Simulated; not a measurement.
# Hf2Sn2, PBE: a self-consistent calculation at fixed positions

Program: an electronic-structure code (development build), plane waves with its own PAW datasets. The cell is a known structure type with other elements put in, at an estimated volume. It was generated, and needn't be a real material.

## Input

Lengths are in Å, energies in eV and positions fractional. Keys for the starting density, mixing and convergence are left out.

```yaml
crystal:
  lattice:
    - [4.387038, 0.0, 0.0]
    - [2.193519, -5.418358, 0.0]
    - [0.0, 0.0, -3.957757]
  atoms:
    - { symbol: Hf, position: [0.1401, 0.7198, 0.75] }
    - { symbol: Hf, position: [0.8599, 0.2802, 0.25] }
    - { symbol: Sn, position: [0.4326, 0.1348, 0.75] }
    - { symbol: Sn, position: [0.5674, 0.8652, 0.25] }
kpoints:
  mp_grid: { grid: [5, 4, 5], shift: [0.5, 0.0, 0.0] }
magnetization:
  spin_polarized: false
scf:
  occupations: { method: fermi_dirac }
  lower_state_search: "off"
hamiltonian:
  pseudopotentials: { kind: paw }
  xc: pbe
basis:
  ecutwfc: 420
```

## Result

- Free energy: -43489.7243 eV per cell, -10872.4311 eV per atom (its zero depends on the PAW datasets)
- Energy extrapolated to zero smearing: -43489.6921 eV per cell
- Valence electrons: 80
- k-points at the start of the run: 33
- Spin: not polarised

Electrons near each atom are the smooth valence density's integral over a sphere (radii in Å: Hf 1.40, Sn 1.40). The spheres may overlap, only waves up to 11 Å⁻¹ are summed, and the values aren't ionic charges.

| Atom | Electrons |
|---|---|
| Hf 1 | 23.79 |
| Hf 2 | 23.79 |
| Sn 3 | 12.73 |
| Sn 4 | 12.73 |

Long-wave Fourier components of the smooth valence density, as the integral over the cell of the density times exp(-iG·r), in electrons:

| h k l | d, Å | Re | Im |
|---|---|---|---|
| 0 1 0 | 5.418 | 6.74 | 0.00 |
| 1 0 0 | 4.066 | 7.56 | 0.00 |
| 1 1 0 | 4.066 | 7.56 | 0.00 |
| 0 1 1 | 3.196 | -22.4 | 0.00 |
| 0 1 -1 | 3.196 | 22.4 | 0.00 |
| 1 0 1 | 2.836 | 32.0 | 0.00 |
| 1 0 -1 | 2.836 | -32.0 | 0.00 |
| 1 1 1 | 2.836 | -32.0 | 0.00 |
| 1 1 -1 | 2.836 | 32.0 | 0.00 |
| 1 2 0 | 2.789 | -33.3 | 0.00 |
| 1 -1 0 | 2.789 | -33.3 | 0.00 |
| 0 2 0 | 2.709 | -31.6 | 0.00 |
| 1 2 1 | 2.280 | -25.2 | 0.00 |
| 1 2 -1 | 2.280 | 25.2 | 0.00 |

This state isn't known to be the ground state.
